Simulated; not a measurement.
# Ir2As4, r2SCAN: a self-consistent calculation at fixed positions

Program: an electronic-structure code (development build), plane waves with its own PAW datasets. The cell is a known structure type with other elements put in, at an estimated volume. It was generated, and needn't be a real material.

## Input

Lengths are in Å, energies in eV and positions fractional. Keys for the starting density, mixing and convergence are left out.

```yaml
crystal:
  lattice:
    - [5.446586, 0.0, 0.0]
    - [0.0, 6.221072, 0.0]
    - [0.0, 0.0, 3.016634]
  atoms:
    - { symbol: Ir, position: [0.0, 0.0, 0.0] }
    - { symbol: Ir, position: [0.5, 0.5, 0.5] }
    - { symbol: As, position: [0.17067, 0.36607, 0.0] }
    - { symbol: As, position: [0.82933, 0.63393, 0.0] }
    - { symbol: As, position: [0.67067, 0.13393, 0.5] }
    - { symbol: As, position: [0.32933, 0.86607, 0.5] }
kpoints:
  mp_grid: { grid: [4, 3, 6], shift: [0.0, 0.5, 0.5] }
magnetization:
  spin_polarized: false
scf:
  occupations: { method: fermi_dirac }
  lower_state_search: "off"
hamiltonian:
  pseudopotentials: { kind: paw }
  xc: r2scan
basis:
  ecutwfc: 500
```

## Result

- Free energy: -43357.8667 eV per cell, -7226.3111 eV per atom (its zero depends on the PAW datasets)
- Energy extrapolated to zero smearing: -43357.8190 eV per cell
- Valence electrons: 94
- k-points at the start of the run: 18
- Spin: not polarised

Electrons near each atom are the smooth valence density's integral over a sphere (radii in Å: Ir 1.40, As 1.40). The spheres may overlap, only waves up to 11 Å⁻¹ are summed, and the values aren't ionic charges.

| Atom | Electrons |
|---|---|
| Ir 1 | 16.29 |
| Ir 2 | 16.29 |
| As 3 | 14.33 |
| As 4 | 14.33 |
| As 5 | 14.33 |
| As 6 | 14.33 |

Long-wave Fourier components of the smooth valence density, as the integral over the cell of the density times exp(-iG·r), in electrons:

| h k l | d, Å | Re | Im |
|---|---|---|---|
| 1 1 0 | 4.098 | 10.2 | 0.00 |
| 1 -1 0 | 4.098 | 10.2 | 0.00 |
| 0 2 0 | 3.111 | 16.1 | 0.00 |
| 2 0 0 | 2.723 | -2.35 | 0.00 |
| 0 1 1 | 2.714 | -7.02 | 0.00 |
| 0 1 -1 | 2.714 | -7.02 | 0.00 |
| 1 2 0 | 2.701 | 32.4 | 0.00 |
| 1 -2 0 | 2.701 | -32.4 | 0.00 |
| 1 0 1 | 2.639 | 34.9 | 0.00 |
| 1 0 -1 | 2.639 | 34.9 | 0.00 |
| 2 1 0 | 2.495 | -22.0 | 0.00 |
| 2 -1 0 | 2.495 | 22.0 | 0.00 |
| 1 1 1 | 2.429 | -22.4 | 0.00 |
| 1 1 -1 | 2.429 | -22.4 | 0.00 |

This state isn't known to be the ground state.
